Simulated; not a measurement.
# O6Ti2Co2, RPBE: a self-consistent calculation at fixed positions

Program: an electronic-structure code (development build), plane waves with its own PAW datasets. The cell is a slab in vacuum. It was generated, and needn't be a real material.

## Input

Lengths are in Å, energies in eV and positions fractional. Keys for the starting density, mixing and convergence are left out.

```yaml
crystal:
  lattice:
    - [5.560715, 0.0, 0.0]
    - [0.99609, 7.469858, 0.0]
    - [0.0, 0.0, 19.00122098]
  atoms:
    - { symbol: O, position: [0.286343, 0.323021, 0.45488294], spin: 0.0 }
    - { symbol: O, position: [0.619637, 0.027687, 0.44733967], spin: 0.0 }
    - { symbol: O, position: [0.923258, 0.69193, 0.46165794], spin: 0.0 }
    - { symbol: O, position: [0.081791, 0.032969, 0.49400673], spin: 0.0 }
    - { symbol: O, position: [0.784628, 0.354305, 0.50193034], spin: 0.0 }
    - { symbol: O, position: [0.492974, 0.650656, 0.48585741], spin: 0.0 }
    - { symbol: Ti, position: [0.765113, 0.62402, 0.53827856], spin: 1.0 }
    - { symbol: Ti, position: [0.119255, 0.25307, 0.5402479], spin: 1.0 }
    - { symbol: Co, position: [0.135337, 0.780236, 0.5396308], spin: 3.0 }
    - { symbol: Co, position: [0.72064, 0.096097, 0.55266033], spin: 3.0 }
kpoints:
  mp_grid: { grid: [3, 3, 1], shift: [0.5, 0.5, 0.0] }
magnetization:
  spin_polarized: true
scf:
  occupations: { method: fermi_dirac }
hamiltonian:
  pseudopotentials: { kind: paw }
  xc: rpbe
efield:
  axis: 3
  dipole_correction: true
basis:
  ecutwfc: 420
```

## Result

- Free energy: -18673.6553 eV per cell, -1867.3655 eV per atom (its zero depends on the PAW datasets)
- Energy extrapolated to zero smearing: -18673.5461 eV per cell
- Valence electrons: 94
- k-points at the start of the run: 5
- Spin: collinear
- Total spin moment of the cell: about 7.2 μB

Electrons near each atom are the smooth valence density's integral over a sphere (radii in Å: O 0.95, Ti 1.40, Co 1.39). The spheres may overlap, only waves up to 11 Å⁻¹ are summed, and the values aren't ionic charges. The spin moments are the program's own, from other spheres that don't overlap.

| Atom | Electrons | Spin moment, μB |
|---|---|---|
| O 1 | 5.31 | 0.50 |
| O 2 | 5.12 | 1.48 |
| O 3 | 5.50 | 0.21 |
| O 4 | 5.50 | 0.22 |
| O 5 | 5.48 | 0.09 |
| O 6 | 5.49 | 0.12 |
| Ti 7 | 11.71 | -0.07 |
| Ti 8 | 11.16 | -0.12 |
| Co 9 | 16.12 | 2.15 |
| Co 10 | 15.98 | 2.17 |

Long-wave Fourier components of the smooth valence density, as the integral over the cell of the density times exp(-iG·r), in electrons:

| h k l | d, Å | Re | Im |
|---|---|---|---|
| 0 0 1 | 19.001 | -90.1 | 9.35 |
| 0 0 2 | 9.501 | 79.1 | -17.2 |
| 0 1 0 | 7.470 | 8.08 | 1.66 |
| 0 1 1 | 6.952 | -7.49 | 0.80 |
| 0 1 -1 | 6.952 | -7.14 | -4.49 |
| 0 0 3 | 6.334 | -63.0 | 22.7 |
| 0 1 2 | 5.872 | 5.57 | -2.55 |
| 0 1 -2 | 5.872 | 4.79 | 7.25 |
| 1 0 0 | 5.512 | 15.7 | 10.1 |
| 1 0 1 | 5.294 | -17.8 | -4.97 |
| 1 0 -1 | 5.294 | -12.6 | -13.8 |
| 0 1 3 | 4.831 | -2.81 | 3.43 |
| 0 1 -3 | 4.831 | -1.44 | -9.47 |
| 1 0 2 | 4.768 | 18.7 | -0.78 |

This state isn't known to be the ground state.
